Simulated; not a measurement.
# Al2AgTe4, a composed functional: a self-consistent calculation at fixed positions

Program: an electronic-structure code (development build), plane waves with its own PAW datasets. The cell is a known structure type with other elements put in, at an estimated volume. It was generated, and needn't be a real material.

## Input

Lengths are in Å, energies in eV and positions fractional. Keys for the starting density, mixing and convergence are left out.

```yaml
crystal:
  lattice:
    - [0.0, 5.959597, 0.0]
    - [5.959597, 0.0, 0.0]
    - [2.979798, 2.979798, -6.0694]
  atoms:
    - { symbol: Al, position: [0.5, 0.5, 0.0] }
    - { symbol: Ag, position: [0.0, 0.0, 0.0] }
    - { symbol: Al, position: [0.75, 0.25, 0.5] }
    - { symbol: Te, position: [0.375, 0.375, 0.75] }
    - { symbol: Te, position: [0.625, 0.125, 0.25] }
    - { symbol: Te, position: [0.875, 0.875, 0.75] }
    - { symbol: Te, position: [0.125, 0.625, 0.25] }
kpoints:
  mp_grid: { grid: [4, 4, 3], shift: [0.0, 0.0, 0.0] }
magnetization:
  spin_polarized: false
scf:
  occupations: { method: tetrahedron }
  lower_state_search: "off"
hamiltonian:
  pseudopotentials: { kind: paw }
  xc: { exchange: { pbe: 0.43, rpbe: 0.57 }, correlation: lyp }
basis:
  ecutwfc: 420
```

## Result

- Free energy: -36597.5141 eV per cell, -5228.2163 eV per atom (its zero depends on the PAW datasets)
- Valence electrons: 89
- k-points at the start of the run: 26
- Spin: not polarised

Electrons near each atom are the smooth valence density's integral over a sphere (radii in Å: Al 1.40, Ag 1.40, Te 1.40). The spheres may overlap, only waves up to 11 Å⁻¹ are summed, and the values aren't ionic charges.

| Atom | Electrons |
|---|---|
| Al 1 | 2.17 |
| Ag 2 | 18.32 |
| Al 3 | 2.17 |
| Te 4 | 14.25 |
| Te 5 | 14.25 |
| Te 6 | 14.25 |
| Te 7 | 14.25 |

Long-wave Fourier components of the smooth valence density, as its integral over the cell times exp(-iG·r), in electrons:

| h k l | d, Å | Re | Im |
|---|---|---|---|
| 0 0 1 | 6.069 | 17.0 | 0.00 |
| 0 1 0 | 5.350 | 14.8 | -1.66 |
| 0 1 1 | 5.350 | 14.8 | 1.66 |
| 1 0 0 | 5.350 | 14.8 | 1.66 |
| 1 0 1 | 5.350 | 14.8 | -1.66 |
| 1 1 1 | 4.214 | 15.1 | 0.00 |
| 1 -1 0 | 4.214 | 15.1 | 0.00 |
| 1 1 0 | 3.462 | 15.5 | 42.2 |
| 1 -1 1 | 3.462 | 15.5 | 42.2 |
| 1 -1 -1 | 3.462 | 15.5 | -42.2 |
| 1 1 2 | 3.462 | 15.5 | -42.2 |
| 0 1 -1 | 3.348 | 12.9 | 0.60 |
| 1 0 -1 | 3.348 | 12.9 | -0.60 |
| 0 1 2 | 3.348 | 12.9 | -0.60 |

This state isn't known to be the ground state.
